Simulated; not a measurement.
# Ta, r2SCAN: a self-consistent calculation at fixed positions

Program: an electronic-structure code (development build), plane waves with its own PAW datasets. The system is an isolated atom, molecule or cluster in a periodic box.

## Input

Lengths are in Å, energies in eV and positions fractional. Keys for the starting density, mixing and convergence are left out.

```yaml
crystal:
  lattice:
    - [7.237095, 0.0, 0.0]
    - [0.0, 7.237095, 0.0]
    - [0.0, 0.0, 7.237095]
  atoms:
    - { symbol: Ta, position: [0.5, 0.5, 0.5], spin: 3.0 }
kpoints:
  mp_grid: { grid: [1, 1, 1], shift: [0.0, 0.0, 0.0] }
magnetization:
  spin_polarized: true
scf:
  occupations: { method: gaussian, width: 0.0788 }
hamiltonian:
  pseudopotentials: { kind: paw }
  xc: r2scan
basis:
  ecutwfc: 500
```

## Result

- Free energy: -9936.6139 eV per cell, -9936.6139 eV per atom (its zero depends on the PAW datasets)
- Energy extrapolated to zero smearing: -9936.6139 eV per cell
- Valence electrons: 13
- k-points at the start of the run: 1 (the crystal's symmetry wasn't imposed)
- Spin: collinear
- Total spin moment of the cell: about 3.0 μB

Electrons near each atom are the smooth valence density's integral over a sphere (radii in Å: Ta 1.40). The spheres may overlap, only waves up to 11 Å⁻¹ are summed, and the values aren't ionic charges. The spin moments are the program's own, from other spheres that don't overlap.

| Atom | Electrons | Spin moment, μB |
|---|---|---|
| Ta 1 | 10.71 | 3.04 |

Long-wave Fourier components of the smooth valence density, as its integral over the cell times exp(-iG·r), in electrons:

| h k l | d, Å | Re | Im |
|---|---|---|---|
| 0 0 1 | 7.237 | -11.2 | 0.00 |
| 0 1 0 | 7.237 | -11.2 | 0.00 |
| 1 0 0 | 7.237 | -11.2 | 0.00 |
| 0 1 1 | 5.117 | 9.78 | 0.00 |
| 0 1 -1 | 5.117 | 9.81 | 0.00 |
| 1 0 1 | 5.117 | 9.78 | 0.00 |
| 1 0 -1 | 5.117 | 9.81 | 0.00 |
| 1 1 0 | 5.117 | 9.78 | 0.00 |
| 1 -1 0 | 5.117 | 9.81 | 0.00 |
| 1 1 1 | 4.178 | -8.74 | 0.00 |
| 1 1 -1 | 4.178 | -8.68 | 0.00 |
| 1 -1 1 | 4.178 | -8.68 | 0.00 |
| 1 -1 -1 | 4.178 | -8.68 | 0.00 |
| 0 0 2 | 3.619 | 7.89 | 0.00 |

This state isn't known to be the ground state.
